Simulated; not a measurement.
# AsTe, revPBE with spin-orbit coupling: a self-consistent calculation at fixed positions

Program: an electronic-structure code (development build), plane waves with its own PAW datasets. The cell is a known structure type with other elements put in, then strained and with its atoms displaced. It was generated, and needn't be a real material.

## Input

Lengths are in Å, energies in eV and positions fractional. Keys for the starting density, mixing and convergence are left out.

```yaml
crystal:
  lattice:
    - [-0.016792, 2.962441, 2.992507]
    - [2.953457, -0.023655, 2.99937]
    - [3.094333, 3.11018, -0.164531]
  atoms:
    - { symbol: As, position: [0.069649, 0.986969, 0.988071] }
    - { symbol: Te, position: [0.182477, 0.266763, 0.286873] }
kpoints:
  mp_grid: { grid: [5, 5, 5], shift: [0.5, 0.5, 0.0] }
magnetization:
  noncollinear: true
  spin_orbit: true
scf:
  occupations: { method: fermi_dirac, width: 0.0435 }
hamiltonian:
  pseudopotentials: { kind: paw_fr }
  xc: revpbe
basis:
  ecutwfc: 420
```

## Result

- Free energy: -11847.8035 eV per cell, -5923.9018 eV per atom (its zero depends on the PAW datasets)
- Energy extrapolated to zero smearing: -11847.7999 eV per cell
- Valence electrons: 31
- k-points at the start of the run: 63
- Spin: spinor wavefunctions, with every site's spin moment under 0.01 μB

Electrons near each atom are the smooth valence density's integral over a sphere (radii in Å: As 1.40, Te 1.40). The spheres may overlap, only waves up to 11 Å⁻¹ are summed, and the values aren't ionic charges.

| Atom | Electrons |
|---|---|
| As 1 | 14.17 |
| Te 2 | 14.23 |

Long-wave Fourier components of the smooth valence density, as its integral over the cell times exp(-iG·r), in electrons:

| h k l | d, Å | Re | Im |
|---|---|---|---|
| 0 0 1 | 3.699 | 8.77 | -9.83 |
| 0 1 0 | 3.478 | 9.84 | -9.58 |
| 1 0 0 | 3.469 | 14.1 | -14.1 |
| 1 1 1 | 3.445 | 9.58 | 7.39 |
| 1 1 0 | 3.072 | 0.47 | -6.58 |
| 1 0 1 | 3.043 | 0.16 | -5.44 |
| 0 1 1 | 3.028 | 1.06 | 4.72 |
| 0 1 -1 | 2.223 | 14.8 | 0.93 |
| 1 0 -1 | 2.212 | 12.3 | 0.30 |
| 1 1 2 | 2.189 | 14.4 | -2.58 |
| 1 -1 0 | 2.106 | 12.1 | -0.49 |
| 2 1 1 | 2.105 | 11.2 | -1.80 |
| 1 2 1 | 2.104 | 13.8 | -1.61 |
| 1 1 -1 | 1.911 | 9.16 | -7.65 |

This state isn't known to be the ground state.
